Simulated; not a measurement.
# PtK2Br6, LDA with spin-orbit coupling: a self-consistent calculation at fixed positions

Program: an electronic-structure code (development build), plane waves with its own PAW datasets. The cell matches entry 5910135 of the Crystallography Open Database, at 0.973 times its volume per atom.

## Input

Lengths are in Å, energies in eV and positions fractional. Keys for the starting density, mixing and convergence are left out.

```yaml
crystal:
  lattice:
    - [0.0, 5.127466, 5.127466]
    - [5.127466, 0.0, 5.127466]
    - [5.127466, 5.127466, 0.0]
  atoms:
    - { symbol: Pt, position: [0.0, 0.0, 0.0] }
    - { symbol: K, position: [0.25, 0.25, 0.25] }
    - { symbol: K, position: [0.75, 0.75, 0.75] }
    - { symbol: Br, position: [0.76, 0.24, 0.24] }
    - { symbol: Br, position: [0.24, 0.76, 0.24] }
    - { symbol: Br, position: [0.24, 0.76, 0.76] }
    - { symbol: Br, position: [0.76, 0.24, 0.76] }
    - { symbol: Br, position: [0.24, 0.24, 0.76] }
    - { symbol: Br, position: [0.76, 0.76, 0.24] }
kpoints:
  mp_grid: { grid: [3, 3, 3], shift: [0.0, 0.0, 0.0] }
magnetization:
  noncollinear: true
  spin_orbit: true
scf:
  occupations: { method: fermi_dirac }
hamiltonian:
  pseudopotentials: { kind: paw_fr }
  xc: lda
basis:
  ecutwfc: 420
```

## Result

- Free energy: -31444.8162 eV per cell, -3493.8685 eV per atom (its zero depends on the PAW datasets)
- Energy extrapolated to zero smearing: -31444.8151 eV per cell
- Valence electrons: 78
- k-points at the start of the run: 4
- Spin: spinor wavefunctions, with every site's spin moment under 0.01 μB

Electrons near each atom are the smooth valence density's integral over a sphere (radii in Å: Pt 1.40, K 1.40, Br 1.40). The spheres may overlap, only waves up to 11 Å⁻¹ are summed, and the values aren't ionic charges.

| Atom | Electrons |
|---|---|
| Pt 1 | 17.11 |
| K 2 | 7.78 |
| K 3 | 7.78 |
| Br 4 | 6.08 |
| Br 5 | 6.08 |
| Br 6 | 6.08 |
| Br 7 | 6.08 |
| Br 8 | 6.08 |
| Br 9 | 6.08 |

Long-wave Fourier components of the smooth valence density, as its integral over the cell times exp(-iG·r), in electrons:

| h k l | d, Å | Re | Im |
|---|---|---|---|
| 0 0 1 | 5.921 | 17.6 | 0.00 |
| 0 1 0 | 5.921 | 17.6 | 0.00 |
| 1 0 0 | 5.921 | 17.6 | 0.00 |
| 1 1 1 | 5.921 | 17.6 | 0.00 |
| 0 1 1 | 5.128 | 11.1 | 0.00 |
| 1 0 1 | 5.128 | 11.1 | 0.00 |
| 1 1 0 | 5.128 | 11.1 | 0.00 |
| 0 1 -1 | 3.626 | 16.4 | 0.00 |
| 1 0 -1 | 3.626 | 16.4 | 0.00 |
| 1 1 2 | 3.626 | 16.4 | 0.00 |
| 1 -1 0 | 3.626 | 16.4 | 0.00 |
| 1 2 1 | 3.626 | 16.4 | 0.00 |
| 2 1 1 | 3.626 | 16.4 | 0.00 |
| 0 1 2 | 3.092 | 10.7 | 0.00 |

This state isn't known to be the ground state.
